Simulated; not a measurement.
# Se2Cu3Cl2F6, r2SCAN: a self-consistent calculation at fixed positions

Program: an electronic-structure code (development build), plane waves with its own PAW datasets. The cell is a known structure type with other elements put in, then strained and with its atoms displaced. It was generated, and needn't be a real material.

## Input

Lengths are in Å, energies in eV and positions fractional. Keys for the starting density, mixing and convergence are left out.

```yaml
crystal:
  lattice:
    - [4.703876, 3.348619, -0.057897]
    - [4.615277, -3.221297, 0.048262]
    - [2.743549, 0.158857, -7.406421]
  atoms:
    - { symbol: Se, position: [0.860008, 0.8614, 0.727053] }
    - { symbol: Se, position: [0.145484, 0.185283, 0.278549] }
    - { symbol: Cu, position: [0.979688, 0.988643, 0.981895], spin: 1.0 }
    - { symbol: Cu, position: [0.399192, 0.453054, 0.805233], spin: -1.0 }
    - { symbol: Cu, position: [0.581763, 0.584825, 0.158023], spin: -1.0 }
    - { symbol: Cl, position: [0.264667, 0.287966, 0.626482] }
    - { symbol: Cl, position: [0.724593, 0.733111, 0.375201] }
    - { symbol: F, position: [0.708488, 0.126345, 0.844554] }
    - { symbol: F, position: [0.900899, 0.278511, 0.144569] }
    - { symbol: F, position: [0.249091, 0.916643, 0.141068] }
    - { symbol: F, position: [0.114253, 0.727153, 0.836082] }
    - { symbol: F, position: [0.310334, 0.358925, 0.139319] }
    - { symbol: F, position: [0.642962, 0.646677, 0.877687] }
kpoints:
  mp_grid: { grid: [4, 4, 3], shift: [0.0, 0.0, 0.5] }
magnetization:
  spin_polarized: true
scf:
  occupations: { method: fermi_dirac, width: 0.0435 }
hamiltonian:
  pseudopotentials: { kind: paw }
  xc: r2scan
basis:
  ecutwfc: 500
```

## Result

- Free energy: -37864.0273 eV per cell, -2912.6175 eV per atom (its zero depends on the PAW datasets)
- Energy extrapolated to zero smearing: -37864.0153 eV per cell
- Valence electrons: 145
- k-points at the start of the run: 26
- Spin: collinear
- Total spin moment of the cell: about -0.6 μB

Electrons near each atom are the smooth valence density's integral over a sphere (radii in Å: Se 1.40, Cu 1.40, Cl 1.28, F 0.96). The spheres may overlap, only waves up to 11 Å⁻¹ are summed, and the values aren't ionic charges. The spin moments are the program's own, from other spheres that don't overlap.

| Atom | Electrons | Spin moment, μB |
|---|---|---|
| Se 1 | 15.72 | -0.29 |
| Se 2 | 16.31 | 0.11 |
| Cu 3 | 18.54 | 0.06 |
| Cu 4 | 18.58 | 0.03 |
| Cu 5 | 18.26 | -0.01 |
| Cl 6 | 6.19 | -0.01 |
| Cl 7 | 6.15 | 0.06 |
| F 8 | 6.80 | -0.07 |
| F 9 | 6.76 | 0.07 |
| F 10 | 6.73 | 0.08 |
| F 11 | 6.86 | -0.08 |
| F 12 | 6.91 | 0.04 |
| F 13 | 6.71 | -0.16 |

Long-wave Fourier components of the smooth valence density, as its integral over the cell times exp(-iG·r), in electrons:

| h k l | d, Å | Re | Im |
|---|---|---|---|
| 0 0 1 | 7.401 | 44.7 | 4.40 |
| 1 0 0 | 5.284 | 5.81 | -1.33 |
| 0 1 0 | 5.213 | -1.79 | 1.98 |
| 1 0 1 | 4.881 | -5.36 | 2.83 |
| 0 1 1 | 4.681 | -11.9 | 5.76 |
| 1 1 1 | 4.510 | -23.2 | 8.09 |
| 1 1 0 | 4.367 | 23.7 | 2.67 |
| 0 1 -1 | 3.938 | 15.0 | 2.54 |
| 1 0 -1 | 3.888 | 10.1 | 3.12 |
| 0 0 2 | 3.700 | -34.1 | -0.69 |
| 1 1 2 | 3.483 | -11.0 | -3.35 |
| 1 0 2 | 3.437 | 9.73 | 11.2 |
| 0 1 2 | 3.315 | 14.1 | 8.61 |
| 1 1 -1 | 3.293 | 85.5 | -11.2 |

This state isn't known to be the ground state.
